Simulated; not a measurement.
# PbTiO3, a composed functional: a self-consistent calculation at fixed positions

Program: an electronic-structure code (development build), plane waves with its own PAW datasets. The cell matches entry 2107522 of the Crystallography Open Database, at 0.975 times its volume per atom.

## Input

Lengths are in Å, energies in eV and positions fractional. Keys for the starting density, mixing and convergence are left out.

```yaml
crystal:
  lattice:
    - [3.87121587, 0.0, 0.0]
    - [0.0, 3.87121587, 0.0]
    - [0.0, 0.0, 4.10561267]
  atoms:
    - { symbol: Pb, position: [0.0, 0.0, 0.0], spin: 0.0 }
    - { symbol: Ti, position: [0.5, 0.5, 0.5368], spin: 1.0 }
    - { symbol: O, position: [0.5, 0.5, 0.11], spin: 0.0 }
    - { symbol: O, position: [0.5, 0.0, 0.609], spin: 0.0 }
    - { symbol: O, position: [0.0, 0.5, 0.609], spin: 0.0 }
kpoints:
  mp_grid: { grid: [3, 3, 3], shift: [0, 0, 0] }
magnetization:
  spin_polarized: true
scf:
  occupations: { method: methfessel_paxton, width: 0.0151 }
hamiltonian:
  pseudopotentials: { kind: paw }
  xc:
    exchange: pbe
    correlation: pbe
    exx: { coeff: 0.469, omega: 0.34 }
basis:
  ecutwfc: 420
```

## Result

The hybrid ran on the mesh above. Its free energy and density were then corrected to a 5×5×5 mesh, by adding the change that a PBE run showed between the two meshes.

- Free energy: -16117.2473 eV per cell, -3223.4495 eV per atom (its zero depends on the PAW datasets)
- Valence electrons: 44
- k-points at the start of the run: 6
- Spin: collinear, with every site's spin moment under 0.01 μB

Electrons near each atom are the smooth valence density's integral over a sphere (radii in Å: Pb 1.40, Ti 1.40, O 0.95). The spheres may overlap, only waves up to 11 Å⁻¹ are summed, and the values aren't ionic charges.

| Atom | Electrons |
|---|---|
| Pb 1 | 11.80 |
| Ti 2 | 12.07 |
| O 3 | 5.79 |
| O 4 | 5.81 |
| O 5 | 5.81 |

Long-wave Fourier components of the smooth valence density, as its integral over the cell times exp(-iG·r), in electrons:

| h k l | d, Å | Re | Im |
|---|---|---|---|
| 0 0 1 | 4.106 | -2.94 | 5.19 |
| 0 1 0 | 3.871 | -4.27 | 0.00 |
| 1 0 0 | 3.871 | -4.27 | 0.00 |
| 0 1 1 | 2.817 | 10.2 | 1.23 |
| 0 1 -1 | 2.817 | 10.2 | -1.23 |
| 1 0 1 | 2.817 | 10.2 | 1.23 |
| 1 0 -1 | 2.817 | 10.2 | -1.23 |
| 1 1 0 | 2.737 | 9.01 | 0.00 |
| 1 -1 0 | 2.737 | 9.01 | 0.00 |
| 1 1 1 | 2.277 | 8.36 | -5.68 |
| 1 1 -1 | 2.277 | 8.36 | 5.68 |
| 1 -1 1 | 2.277 | 8.36 | -5.68 |
| 1 -1 -1 | 2.277 | 8.36 | 5.68 |
| 0 0 2 | 2.053 | 10.7 | -11.6 |

This state isn't known to be the ground state.
